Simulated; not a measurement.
# Al6NaSe8, revPBE: a self-consistent calculation at fixed positions

Program: an electronic-structure code (development build), plane waves with its own PAW datasets. The cell is a known structure type with other elements put in, at an estimated volume. It was generated, and needn't be a real material.

## Input

Lengths are in Å, energies in eV and positions fractional. Keys for the starting density, mixing and convergence are left out.

```yaml
crystal:
  lattice:
    - [4.770996, 2.754537, 3.893087]
    - [-4.770996, 2.754537, 3.893087]
    - [0.0, -5.509075, 3.893087]
  atoms:
    - { symbol: Al, position: [0.4154, 0.5592, 0.2329] }
    - { symbol: Al, position: [0.2329, 0.4154, 0.5592] }
    - { symbol: Al, position: [0.5592, 0.2329, 0.4154] }
    - { symbol: Al, position: [0.5846, 0.4408, 0.7671] }
    - { symbol: Al, position: [0.7671, 0.5846, 0.4408] }
    - { symbol: Al, position: [0.4408, 0.7671, 0.5846] }
    - { symbol: Na, position: [0.0, 0.0, 0.0] }
    - { symbol: Se, position: [0.7559, 0.3755, 0.1187] }
    - { symbol: Se, position: [0.1187, 0.7559, 0.3755] }
    - { symbol: Se, position: [0.3755, 0.1187, 0.7559] }
    - { symbol: Se, position: [0.2441, 0.6245, 0.8813] }
    - { symbol: Se, position: [0.8813, 0.2441, 0.6245] }
    - { symbol: Se, position: [0.6245, 0.8813, 0.2441] }
    - { symbol: Se, position: [0.2288, 0.2288, 0.2288] }
    - { symbol: Se, position: [0.7712, 0.7712, 0.7712] }
kpoints:
  mp_grid: { grid: [3, 3, 3], shift: [0.5, 0.5, 0.5] }
magnetization:
  spin_polarized: false
scf:
  occupations: { method: gaussian, width: 0.0364 }
  lower_state_search: "off"
hamiltonian:
  pseudopotentials: { kind: paw }
  xc: revpbe
basis:
  ecutwfc: 420
```

## Result

- Free energy: -48519.9145 eV per cell, -3234.6610 eV per atom (its zero depends on the PAW datasets)
- Energy extrapolated to zero smearing: -48519.9104 eV per cell
- Valence electrons: 155
- k-points at the start of the run: 6
- Spin: not polarised

Electrons near each atom are the smooth valence density's integral over a sphere (radii in Å: Al 1.40, Na 1.40, Se 1.40). The spheres may overlap, only waves up to 11 Å⁻¹ are summed, and the values aren't ionic charges.

| Atom | Electrons |
|---|---|
| Al 1 | 2.20 |
| Al 2 | 2.20 |
| Al 3 | 2.20 |
| Al 4 | 2.20 |
| Al 5 | 2.20 |
| Al 6 | 2.20 |
| Na 7 | 8.36 |
| Se 8 | 15.04 |
| Se 9 | 15.04 |
| Se 10 | 15.04 |
| Se 11 | 15.04 |
| Se 12 | 15.04 |
| Se 13 | 15.04 |
| Se 14 | 15.10 |
| Se 15 | 15.10 |

Long-wave Fourier components of the smooth valence density, as its integral over the cell times exp(-iG·r), in electrons:

| h k l | d, Å | Re | Im |
|---|---|---|---|
| 0 1 0 | 6.746 | 6.75 | 0.00 |
| 1 0 0 | 6.746 | 6.75 | 0.00 |
| 0 0 1 | 6.746 | 6.75 | 0.00 |
| 1 0 -1 | 4.771 | -1.93 | 0.00 |
| 0 1 -1 | 4.771 | -1.93 | 0.00 |
| 1 -1 0 | 4.771 | -1.93 | 0.00 |
| 1 1 0 | 4.769 | -6.17 | 0.00 |
| 0 1 1 | 4.769 | -6.17 | 0.00 |
| 1 0 1 | 4.769 | -6.17 | 0.00 |
| 1 1 -1 | 3.895 | 8.66 | 0.00 |
| 1 -1 1 | 3.895 | 8.66 | 0.00 |
| 1 -1 -1 | 3.895 | 8.66 | 0.00 |
| 1 1 1 | 3.893 | -1.09 | 0.00 |
| 0 2 0 | 3.373 | -36.7 | 0.00 |

This state isn't known to be the ground state.
